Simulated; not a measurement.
# ZrIr, a composed functional: a self-consistent calculation at fixed positions

Program: an electronic-structure code (development build), plane waves with its own PAW datasets. The cell matches entry 1523583 of the Crystallography Open Database, at 1.020 times its volume per atom.

## Input

Lengths are in Å, energies in eV and positions fractional. Keys for the starting density, mixing and convergence are left out.

```yaml
crystal:
  lattice:
    - [3.340139, 0.0, 0.0]
    - [0.0, 3.340139, 0.0]
    - [0.0, 0.0, 3.340139]
  atoms:
    - { symbol: Zr, position: [0.5, 0.5, 0.5] }
    - { symbol: Ir, position: [0.0, 0.0, 0.0] }
kpoints:
  mp_grid: { grid: [5, 5, 5], shift: [0.0, 0.0, 0.0] }
magnetization:
  spin_polarized: false
scf:
  occupations: { method: gaussian, width: 0.0497 }
  lower_state_search: "off"
hamiltonian:
  pseudopotentials: { kind: paw }
  xc: { exchange: r2scan, correlation: pbesol }
basis:
  ecutwfc: 500
```

## Result

- Free energy: -16165.3577 eV per cell, -8082.6789 eV per atom (its zero depends on the PAW datasets)
- Energy extrapolated to zero smearing: -16165.3552 eV per cell
- Valence electrons: 29
- k-points at the start of the run: 10
- Spin: not polarised

Electrons near each atom are the smooth valence density's integral over a sphere (radii in Å: Zr 1.40, Ir 1.40). The spheres may overlap, only waves up to 11 Å⁻¹ are summed, and the values aren't ionic charges.

| Atom | Electrons |
|---|---|
| Zr 1 | 10.02 |
| Ir 2 | 16.02 |

Long-wave Fourier components of the smooth valence density, as its integral over the cell times exp(-iG·r), in electrons:

| h k l | d, Å | Re | Im |
|---|---|---|---|
| 0 0 1 | 3.340 | 4.43 | 0.00 |
| 0 1 0 | 3.340 | 4.43 | 0.00 |
| 1 0 0 | 3.340 | 4.43 | 0.00 |
| 0 1 1 | 2.362 | 11.7 | 0.00 |
| 0 1 -1 | 2.362 | 11.7 | 0.00 |
| 1 0 1 | 2.362 | 11.7 | 0.00 |
| 1 0 -1 | 2.362 | 11.7 | 0.00 |
| 1 1 0 | 2.362 | 11.7 | 0.00 |
| 1 -1 0 | 2.362 | 11.7 | 0.00 |
| 1 1 1 | 1.928 | 2.28 | 0.00 |
| 1 1 -1 | 1.928 | 2.28 | 0.00 |
| 1 -1 1 | 1.928 | 2.28 | 0.00 |
| 1 -1 -1 | 1.928 | 2.28 | 0.00 |
| 0 0 2 | 1.670 | 5.84 | 0.00 |

This state isn't known to be the ground state.
